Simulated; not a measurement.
# La2Cu2Ga6, PBE: a self-consistent calculation at fixed positions

Program: an electronic-structure code (development build), plane waves with its own PAW datasets. The cell is a slab in vacuum. It was generated, and needn't be a real material.

## Input

Lengths are in Å, energies in eV and positions fractional. Keys for the starting density, mixing and convergence are left out.

```yaml
crystal:
  lattice:
    - [4.349412, 0.0, 0.0]
    - [2.175377, -5.612096, 0.0]
    - [0.0, 0.0, 18.974598]
  atoms:
    - { symbol: La, position: [0.127013, 0.776458, 0.029044] }
    - { symbol: La, position: [0.97249, 0.059025, 0.237164] }
    - { symbol: Cu, position: [0.432121, 0.116597, 0.107941] }
    - { symbol: Cu, position: [0.301227, 0.374179, 0.314223] }
    - { symbol: Ga, position: [0.843878, 0.334216, 0.080351] }
    - { symbol: Ga, position: [0.691623, 0.612132, 0.287872] }
    - { symbol: Ga, position: [0.259168, 0.487809, 0.181825] }
    - { symbol: Ga, position: [0.122215, 0.753117, 0.392416] }
    - { symbol: Ga, position: [0.645207, 0.695513, 0.155725] }
    - { symbol: Ga, position: [0.499414, 0.001389, 0.363841] }
kpoints:
  mp_grid: { grid: [5, 3, 1], shift: [0.0, 0.5, 0.0] }
magnetization:
  spin_polarized: false
scf:
  occupations: { method: fermi_dirac }
  lower_state_search: "off"
hamiltonian:
  pseudopotentials: { kind: paw }
  xc: pbe
basis:
  ecutwfc: 420
```

## Result

- Free energy: -48449.9912 eV per cell, -4844.9991 eV per atom (its zero depends on the PAW datasets)
- Energy extrapolated to zero smearing: -48449.9026 eV per cell
- Valence electrons: 138
- k-points at the start of the run: 8
- Spin: not polarised

Electrons near each atom are the smooth valence density's integral over a sphere (radii in Å: La 1.40, Cu 1.40, Ga 1.40). The spheres may overlap, only waves up to 11 Å⁻¹ are summed, and the values aren't ionic charges.

| Atom | Electrons |
|---|---|
| La 1 | 8.14 |
| La 2 | 8.18 |
| Cu 3 | 18.58 |
| Cu 4 | 18.66 |
| Ga 5 | 12.06 |
| Ga 6 | 12.09 |
| Ga 7 | 12.17 |
| Ga 8 | 11.84 |
| Ga 9 | 12.31 |
| Ga 10 | 12.11 |

Long-wave Fourier components of the smooth valence density, as its integral over the cell times exp(-iG·r), in electrons:

| h k l | d, Å | Re | Im |
|---|---|---|---|
| 0 0 1 | 18.975 | 20.8 | -101 |
| 0 0 2 | 9.487 | -25.6 | -11.2 |
| 0 0 3 | 6.325 | 14.4 | -25.0 |
| 0 1 0 | 5.612 | -8.85 | -0.66 |
| 0 1 1 | 5.382 | -3.28 | 1.02 |
| 0 1 -1 | 5.382 | 1.55 | -22.4 |
| 0 1 2 | 4.830 | 3.98 | 3.62 |
| 0 1 -2 | 4.830 | 30.2 | 1.08 |
| 0 0 4 | 4.744 | -32.7 | -25.3 |
| 0 1 3 | 4.198 | -2.66 | -19.7 |
| 0 1 -3 | 4.198 | 2.89 | 18.0 |
| 1 1 0 | 4.056 | -20.0 | 11.2 |
| 1 0 0 | 4.055 | -17.9 | -16.2 |
| 1 1 1 | 3.966 | 7.15 | 8.13 |

This state isn't known to be the ground state.
